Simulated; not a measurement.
# Ga2Au, PBE: a self-consistent calculation at fixed positions

Program: an electronic-structure code (development build), plane waves with its own PAW datasets. The cell is a known structure type with other elements put in, at an estimated volume. It was generated, and needn't be a real material.

## Input

Lengths are in Å, energies in eV and positions fractional. Keys for the starting density, mixing and convergence are left out.

```yaml
crystal:
  lattice:
    - [2.982101, 0.0, 0.0]
    - [0.0, 2.982101, 0.0]
    - [0.0, 0.0, 6.152823]
  atoms:
    - { symbol: Ga, position: [0.5, 0.5, 0.295] }
    - { symbol: Ga, position: [0.5, 0.5, 0.705] }
    - { symbol: Au, position: [0.0, 0.0, 0.0] }
kpoints:
  mp_grid: { grid: [6, 6, 3], shift: [0.0, 0.0, 0.0] }
magnetization:
  spin_polarized: false
scf:
  occupations: { method: fermi_dirac }
  lower_state_search: "off"
hamiltonian:
  pseudopotentials: { kind: paw }
  xc: pbe
basis:
  ecutwfc: 420
```

## Result

- Free energy: -20715.6558 eV per cell, -6905.2186 eV per atom (its zero depends on the PAW datasets)
- Energy extrapolated to zero smearing: -20715.6448 eV per cell
- Valence electrons: 45
- k-points at the start of the run: 20
- Spin: not polarised

Electrons near each atom are the smooth valence density's integral over a sphere (radii in Å: Ga 1.40, Au 1.40). The spheres may overlap, only waves up to 11 Å⁻¹ are summed, and the values aren't ionic charges.

| Atom | Electrons |
|---|---|
| Ga 1 | 11.98 |
| Ga 2 | 11.98 |
| Au 3 | 17.87 |

Long-wave Fourier components of the smooth valence density, as the integral over the cell of the density times exp(-iG·r), in electrons:

| h k l | d, Å | Re | Im |
|---|---|---|---|
| 0 0 1 | 6.153 | 10.2 | 0.00 |
| 0 0 2 | 3.076 | -3.50 | 0.00 |
| 0 1 0 | 2.982 | -6.42 | 0.00 |
| 1 0 0 | 2.982 | -6.42 | 0.00 |
| 0 1 1 | 2.683 | 15.3 | 0.00 |
| 0 1 -1 | 2.683 | 15.3 | 0.00 |
| 1 0 1 | 2.683 | 15.3 | 0.00 |
| 1 0 -1 | 2.683 | 15.3 | 0.00 |
| 0 1 2 | 2.141 | 20.1 | 0.00 |
| 0 1 -2 | 2.141 | 20.1 | 0.00 |
| 1 0 2 | 2.141 | 20.1 | 0.00 |
| 1 0 -2 | 2.141 | 20.1 | 0.00 |
| 1 1 0 | 2.109 | 22.1 | 0.00 |
| 1 -1 0 | 2.109 | 22.1 | 0.00 |

This state isn't known to be the ground state.
